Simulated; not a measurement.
# Hg4Br4S4Cu4, a composed functional: a self-consistent calculation at fixed positions

Program: an electronic-structure code (development build), plane waves with its own PAW datasets. The cell is disordered. It was generated, and needn't be a real material.

## Input

Lengths are in Å, energies in eV and positions fractional. Keys for the starting density, mixing and convergence are left out.

```yaml
crystal:
  lattice:
    - [7.106496, -0.126749, 0.738617]
    - [-0.197372, 6.820664, -0.319679]
    - [-0.775472, -0.918505, 8.518893]
  atoms:
    - { symbol: Hg, position: [0.047313, 0.619833, 0.832224] }
    - { symbol: Hg, position: [0.746488, 0.647036, 0.566683] }
    - { symbol: Br, position: [0.69916, 0.953328, 0.217074] }
    - { symbol: Br, position: [0.168967, 0.028624, 0.763804] }
    - { symbol: Hg, position: [0.300972, 0.376065, 0.008632] }
    - { symbol: Hg, position: [0.249815, 0.311763, 0.548365] }
    - { symbol: S, position: [0.782327, 0.397168, 0.261282] }
    - { symbol: S, position: [0.812384, 0.9888, 0.809161] }
    - { symbol: S, position: [0.471, 0.946952, 0.558873] }
    - { symbol: S, position: [0.151072, 0.705996, 0.517689] }
    - { symbol: Br, position: [0.067406, 0.67822, 0.195723] }
    - { symbol: Br, position: [0.457567, 0.626946, 0.305045] }
    - { symbol: Cu, position: [0.094338, 0.121139, 0.225078] }
    - { symbol: Cu, position: [0.468752, 0.959452, 0.947831] }
    - { symbol: Cu, position: [0.826378, 0.170343, 0.522255] }
    - { symbol: Cu, position: [0.668572, 0.38551, 0.831517] }
kpoints:
  mp_grid: { grid: [3, 3, 2], shift: [0.5, 0.5, 0.5] }
magnetization:
  spin_polarized: false
scf:
  occupations: { method: fermi_dirac }
  lower_state_search: "off"
hamiltonian:
  pseudopotentials: { kind: paw }
  xc: { exchange: r2scan, correlation: pbe }
basis:
  ecutwfc: 500
```

## Result

- Free energy: -96607.0669 eV per cell, -6037.9417 eV per atom (its zero depends on the PAW datasets)
- Energy extrapolated to zero smearing: -96606.9015 eV per cell
- Valence electrons: 208
- k-points at the start of the run: 9
- Spin: not polarised

Electrons near each atom are the smooth valence density's integral over a sphere (radii in Å: Hg 1.40, Br 1.40, S 1.32, Cu 1.40). The spheres may overlap, only waves up to 11 Å⁻¹ are summed, and the values aren't ionic charges.

| Atom | Electrons |
|---|---|
| Hg 1 | 18.45 |
| Hg 2 | 18.38 |
| Br 3 | 5.98 |
| Br 4 | 6.03 |
| Hg 5 | 18.47 |
| Hg 6 | 18.44 |
| S 7 | 4.95 |
| S 8 | 5.07 |
| S 9 | 4.99 |
| S 10 | 5.02 |
| Br 11 | 5.99 |
| Br 12 | 5.99 |
| Cu 13 | 17.88 |
| Cu 14 | 17.88 |
| Cu 15 | 17.88 |
| Cu 16 | 17.90 |

Long-wave Fourier components of the smooth valence density, as its integral over the cell times exp(-iG·r), in electrons:

| h k l | d, Å | Re | Im |
|---|---|---|---|
| 0 0 1 | 8.505 | -3.07 | 25.1 |
| 1 0 0 | 7.136 | 9.71 | -3.24 |
| 0 1 0 | 6.745 | -9.15 | -23.9 |
| 0 1 -1 | 5.718 | 7.92 | 21.1 |
| 1 0 1 | 5.486 | -32.1 | -31.8 |
| 1 0 -1 | 5.448 | -2.73 | -16.4 |
| 1 -1 0 | 5.028 | 7.15 | 0.81 |
| 0 1 1 | 4.937 | -4.79 | -14.8 |
| 1 1 0 | 4.785 | -17.2 | -0.78 |
| 1 -1 1 | 4.568 | 8.67 | -35.3 |
| 1 1 -1 | 4.364 | 5.94 | 24.3 |
| 0 0 2 | 4.253 | 19.7 | 4.32 |
| 1 -1 -1 | 4.123 | -42.4 | 8.96 |
| 1 1 1 | 4.000 | -22.7 | 5.24 |

This state isn't known to be the ground state.
